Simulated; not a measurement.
# IPF2, PBE: a self-consistent calculation at fixed positions

Program: an electronic-structure code (development build), plane waves with its own PAW datasets. The cell is a known structure type with other elements put in, then strained and with its atoms displaced. It was generated, and needn't be a real material.

## Input

Lengths are in Å, energies in eV and positions fractional. Keys for the starting density, mixing and convergence are left out.

```yaml
crystal:
  lattice:
    - [1.887268, 3.267607, 0.000238]
    - [-1.888375, 3.268247, 0.00123]
    - [-0.00135, -2.177148, 6.548372]
  atoms:
    - { symbol: I, position: [0.971171, 0.979809, 0.954661] }
    - { symbol: P, position: [0.464836, 0.51223, 0.500689] }
    - { symbol: F, position: [0.264467, 0.176033, 0.679484] }
    - { symbol: F, position: [0.783045, 0.724674, 0.292303] }
kpoints:
  mp_grid: { grid: [6, 6, 3], shift: [0.0, 0.0, 0.5] }
magnetization:
  spin_polarized: false
scf:
  occupations: { method: fermi_dirac }
  lower_state_search: "off"
hamiltonian:
  pseudopotentials: { kind: paw }
  xc: pbe
basis:
  ecutwfc: 420
```

## Result

- Free energy: -9879.8322 eV per cell, -2469.9580 eV per atom (its zero depends on the PAW datasets)
- Energy extrapolated to zero smearing: -9879.7556 eV per cell
- Valence electrons: 36
- k-points at the start of the run: 56
- Spin: not polarised

Electrons near each atom are the smooth valence density's integral over a sphere (radii in Å: I 1.40, P 1.39, F 0.96). The spheres may overlap, only waves up to 11 Å⁻¹ are summed, and the values aren't ionic charges.

| Atom | Electrons |
|---|---|
| I 1 | 14.87 |
| P 2 | 3.47 |
| F 3 | 6.55 |
| F 4 | 6.52 |

Long-wave Fourier components of the smooth valence density, as its integral over the cell times exp(-iG·r), in electrons:

| h k l | d, Å | Re | Im |
|---|---|---|---|
| 0 0 1 | 6.549 | 5.99 | 3.78 |
| 0 0 2 | 3.274 | 2.40 | 4.29 |
| 0 1 0 | 3.226 | 10.4 | 2.03 |
| 1 0 0 | 3.224 | 9.46 | 1.51 |
| 1 1 -1 | 3.223 | 10.5 | 0.06 |
| 1 0 -1 | 3.102 | 1.58 | 1.73 |
| 0 1 -1 | 3.102 | 1.28 | -4.11 |
| 1 1 0 | 3.101 | 0.81 | 1.62 |
| 0 1 1 | 2.723 | 17.9 | 7.10 |
| 1 0 1 | 2.721 | 18.7 | 3.81 |
| 1 1 -2 | 2.720 | 19.0 | -2.34 |
| 1 0 -2 | 2.513 | 12.5 | -5.32 |
| 1 1 1 | 2.513 | 11.2 | 5.93 |
| 0 1 -2 | 2.513 | 11.8 | -2.91 |

This state isn't known to be the ground state.
